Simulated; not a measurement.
# S2TlCo2, a composed functional: a self-consistent calculation at fixed positions

Program: an electronic-structure code (development build), plane waves with its own PAW datasets. The cell is strained, with displaced atoms. It was generated, and needn't be a real material.

## Input

Lengths are in Å, energies in eV and positions fractional. Keys for the starting density, mixing and convergence are left out.

```yaml
crystal:
  lattice:
    - [0.060203, 3.593099, 0.041736]
    - [3.756161, 0.060203, -0.112858]
    - [2.103609, 1.754381, -6.524053]
  atoms:
    - { symbol: S, position: [0.317546, 0.309766, 0.329163] }
    - { symbol: S, position: [0.737437, 0.601886, 0.650009] }
    - { symbol: Tl, position: [0.036822, 0.0066, 0.948211] }
    - { symbol: Co, position: [0.662445, 0.279859, 0.526793] }
    - { symbol: Co, position: [0.219233, 0.754395, 0.479657] }
kpoints:
  mp_grid: { grid: [5, 5, 3], shift: [0.0, 0.0, 0.5] }
magnetization:
  spin_polarized: false
scf:
  occupations: { method: fermi_dirac }
  lower_state_search: "off"
hamiltonian:
  pseudopotentials: { kind: paw }
  xc: { exchange: { pbe: 0.4, rpw86: 0.6 }, correlation: lyp }
basis:
  ecutwfc: 420
```

## Result

- Free energy: -23585.0034 eV per cell, -4717.0007 eV per atom (its zero depends on the PAW datasets)
- Energy extrapolated to zero smearing: -23584.9305 eV per cell
- Valence electrons: 59
- k-points at the start of the run: 38
- Spin: not polarised

Electrons near each atom are the smooth valence density's integral over a sphere (radii in Å: S 1.32, Tl 1.40, Co 1.39). The spheres may overlap, only waves up to 11 Å⁻¹ are summed, and the values aren't ionic charges.

| Atom | Electrons |
|---|---|
| S 1 | 5.88 |
| S 2 | 6.84 |
| Tl 3 | 11.21 |
| Co 4 | 17.94 |
| Co 5 | 17.95 |

Long-wave Fourier components of the smooth valence density, as the integral over the cell of the density times exp(-iG·r), in electrons:

| h k l | d, Å | Re | Im |
|---|---|---|---|
| 0 0 1 | 6.478 | -26.1 | 3.81 |
| 0 1 1 | 3.662 | 11.9 | 0.73 |
| 0 1 0 | 3.545 | 1.93 | -1.20 |
| 1 0 0 | 3.482 | 1.66 | -3.29 |
| 1 0 1 | 3.439 | 4.20 | 1.45 |
| 0 0 2 | 3.239 | 28.4 | 3.09 |
| 0 1 2 | 2.920 | 0.89 | 7.18 |
| 1 0 -1 | 2.795 | 16.9 | -1.38 |
| 0 1 -1 | 2.750 | 8.63 | -1.14 |
| 1 0 2 | 2.729 | 12.7 | 3.26 |
| 1 1 1 | 2.638 | -12.9 | -4.68 |
| 1 -1 0 | 2.551 | -11.0 | -13.1 |
| 1 1 2 | 2.465 | 25.1 | 6.52 |
| 1 1 0 | 2.422 | 24.5 | 4.17 |

This state isn't known to be the ground state. Spin polarisation was switched off, and a magnetic state may lie much lower.
